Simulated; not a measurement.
# Ge8Pt4La4, r2SCAN: a self-consistent calculation at fixed positions

Program: an electronic-structure code (development build), plane waves with its own PAW datasets. The cell is a known structure type with other elements put in, then strained and with its atoms displaced. It was generated, and needn't be a real material.

## Input

Lengths are in Å, energies in eV and positions fractional. Keys for the starting density, mixing and convergence are left out.

```yaml
crystal:
  lattice:
    - [-0.019956, 8.901318, 0.26119]
    - [4.389174, -0.009843, 0.096245]
    - [2.003287, 4.203037, -8.160853]
  atoms:
    - { symbol: Ge, position: [0.437891, 0.406727, 0.150031] }
    - { symbol: Ge, position: [0.573236, 0.575909, 0.847689] }
    - { symbol: Pt, position: [0.593687, 0.365285, 0.286385] }
    - { symbol: Pt, position: [0.096877, 0.346351, 0.295226] }
    - { symbol: Pt, position: [0.39979, 0.650176, 0.701465] }
    - { symbol: Pt, position: [0.900913, 0.647683, 0.703715] }
    - { symbol: La, position: [0.204221, 0.201039, 0.593444] }
    - { symbol: La, position: [0.787946, 0.781177, 0.411888] }
    - { symbol: Ge, position: [0.082844, 0.562974, 0.843845] }
    - { symbol: Ge, position: [0.927688, 0.42874, 0.142352] }
    - { symbol: La, position: [0.227308, 0.998312, 0.999391] }
    - { symbol: La, position: [0.765565, 0.02209, 0.995857] }
    - { symbol: Ge, position: [0.546383, 0.201443, 0.600653] }
    - { symbol: Ge, position: [0.845525, 0.196209, 0.607935] }
    - { symbol: Ge, position: [0.440417, 0.797629, 0.407059] }
    - { symbol: Ge, position: [0.151224, 0.77523, 0.391761] }
kpoints:
  mp_grid: { grid: [3, 4, 2], shift: [0.0, 0.0, 0.0] }
magnetization:
  spin_polarized: false
scf:
  occupations: { method: fermi_dirac, width: 0.112 }
  lower_state_search: "off"
hamiltonian:
  pseudopotentials: { kind: paw }
  xc: r2scan
basis:
  ecutwfc: 500
```

## Result

- Free energy: -109643.8594 eV per cell, -6852.7412 eV per atom (its zero depends on the PAW datasets)
- Energy extrapolated to zero smearing: -109643.7682 eV per cell
- Valence electrons: 228
- k-points at the start of the run: 14
- Spin: not polarised

Electrons near each atom are the smooth valence density's integral over a sphere (radii in Å: Ge 1.40, Pt 1.40, La 1.40). The spheres may overlap, only waves up to 11 Å⁻¹ are summed, and the values aren't ionic charges.

| Atom | Electrons |
|---|---|
| Ge 1 | 13.19 |
| Ge 2 | 13.02 |
| Pt 3 | 17.28 |
| Pt 4 | 17.18 |
| Pt 5 | 17.31 |
| Pt 6 | 17.23 |
| La 7 | 8.38 |
| La 8 | 8.34 |
| Ge 9 | 13.30 |
| Ge 10 | 13.23 |
| La 11 | 8.16 |
| La 12 | 8.17 |
| Ge 13 | 13.18 |
| Ge 14 | 13.16 |
| Ge 15 | 13.18 |
| Ge 16 | 13.19 |

Long-wave Fourier components of the smooth valence density, as its integral over the cell times exp(-iG·r), in electrons:

| h k l | d, Å | Re | Im |
|---|---|---|---|
| 0 0 1 | 8.323 | -26.6 | 1.47 |
| 1 0 0 | 8.040 | -3.40 | -1.02 |
| 1 0 1 | 7.657 | -1.78 | 2.21 |
| 1 0 -1 | 4.836 | 14.1 | 1.25 |
| 1 0 2 | 4.588 | 15.0 | 1.71 |
| 2 0 1 | 4.445 | -24.1 | -5.60 |
| 0 1 0 | 4.288 | -46.1 | -1.22 |
| 0 1 1 | 4.196 | -41.0 | -2.58 |
| 0 0 2 | 4.161 | -30.6 | -2.84 |
| 2 0 0 | 4.020 | 33.5 | -1.12 |
| 1 -1 0 | 3.943 | -13.9 | -0.21 |
| 1 1 1 | 3.923 | -11.2 | -0.94 |
| 2 0 2 | 3.829 | 26.9 | -0.41 |
| 1 1 0 | 3.641 | 12.8 | 0.21 |

This state isn't known to be the ground state.
